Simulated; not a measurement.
# Li6Te3, PBE: a self-consistent calculation at fixed positions

Program: an electronic-structure code (development build), plane waves with its own PAW datasets. The cell is a slab in vacuum. It was generated, and needn't be a real material.

## Input

Lengths are in Å, energies in eV and positions fractional. Keys for the starting density, mixing and convergence are left out.

```yaml
crystal:
  lattice:
    - [4.710226, 0.0, 0.0]
    - [2.202809, 4.096588, 0.0]
    - [0.0, 0.0, 26.34475401]
  atoms:
    - { symbol: Li, position: [0.523715, 0.514206, 0.4015619] }
    - { symbol: Li, position: [0.788596, 0.869465, 0.54218993] }
    - { symbol: Li, position: [0.084655, 0.225911, 0.67735512] }
    - { symbol: Li, position: [0.821921, 0.803512, 0.32264488] }
    - { symbol: Li, position: [0.163564, 0.19797, 0.47614835] }
    - { symbol: Li, position: [0.466289, 0.574777, 0.61200131] }
    - { symbol: Te, position: [0.148386, 0.223193, 0.36472615] }
    - { symbol: Te, position: [0.531278, 0.496893, 0.50944863] }
    - { symbol: Te, position: [0.809521, 0.875874, 0.65031457] }
kpoints:
  mp_grid: { grid: [4, 5, 1], shift: [0.5, 0.0, 0.0] }
magnetization:
  spin_polarized: false
scf:
  occupations: { method: gaussian, width: 0.0583 }
  lower_state_search: "off"
hamiltonian:
  pseudopotentials: { kind: paw }
  xc: pbe
efield:
  axis: 3
  dipole_correction: true
basis:
  ecutwfc: 420
```

## Result

- Free energy: -22176.4008 eV per cell, -2464.0445 eV per atom (its zero depends on the PAW datasets)
- Energy extrapolated to zero smearing: -22176.4008 eV per cell
- Valence electrons: 66
- k-points at the start of the run: 10
- Spin: not polarised

Electrons near each atom are the smooth valence density's integral over a sphere (radii in Å: Li 1.40, Te 1.40). The spheres may overlap, only waves up to 11 Å⁻¹ are summed, and the values aren't ionic charges.

| Atom | Electrons |
|---|---|
| Li 1 | 2.56 |
| Li 2 | 2.64 |
| Li 3 | 2.55 |
| Li 4 | 2.44 |
| Li 5 | 2.56 |
| Li 6 | 2.60 |
| Te 7 | 14.18 |
| Te 8 | 14.24 |
| Te 9 | 14.21 |

Long-wave Fourier components of the smooth valence density, as its integral over the cell times exp(-iG·r), in electrons:

| h k l | d, Å | Re | Im |
|---|---|---|---|
| 0 0 1 | 26.345 | -48.8 | 2.42 |
| 0 0 2 | 13.172 | 11.7 | -1.88 |
| 0 0 3 | 8.782 | 15.2 | -0.72 |
| 0 0 4 | 6.586 | -13.9 | 1.42 |
| 0 0 5 | 5.269 | -8.18 | 2.26 |
| 0 0 6 | 4.391 | 28.8 | -8.31 |
| 1 0 0 | 4.149 | -0.08 | 4.81 |
| 1 0 1 | 4.098 | -9.16 | -4.87 |
| 1 0 -1 | 4.098 | 19.0 | -1.14 |
| 0 1 0 | 4.097 | -2.38 | -3.01 |
| 0 1 1 | 4.048 | -6.95 | 7.28 |
| 0 1 -1 | 4.048 | 19.4 | -1.90 |
| 1 1 0 | 4.017 | -1.82 | -1.09 |
| 1 1 1 | 3.971 | -15.8 | 5.88 |

This state isn't known to be the ground state.
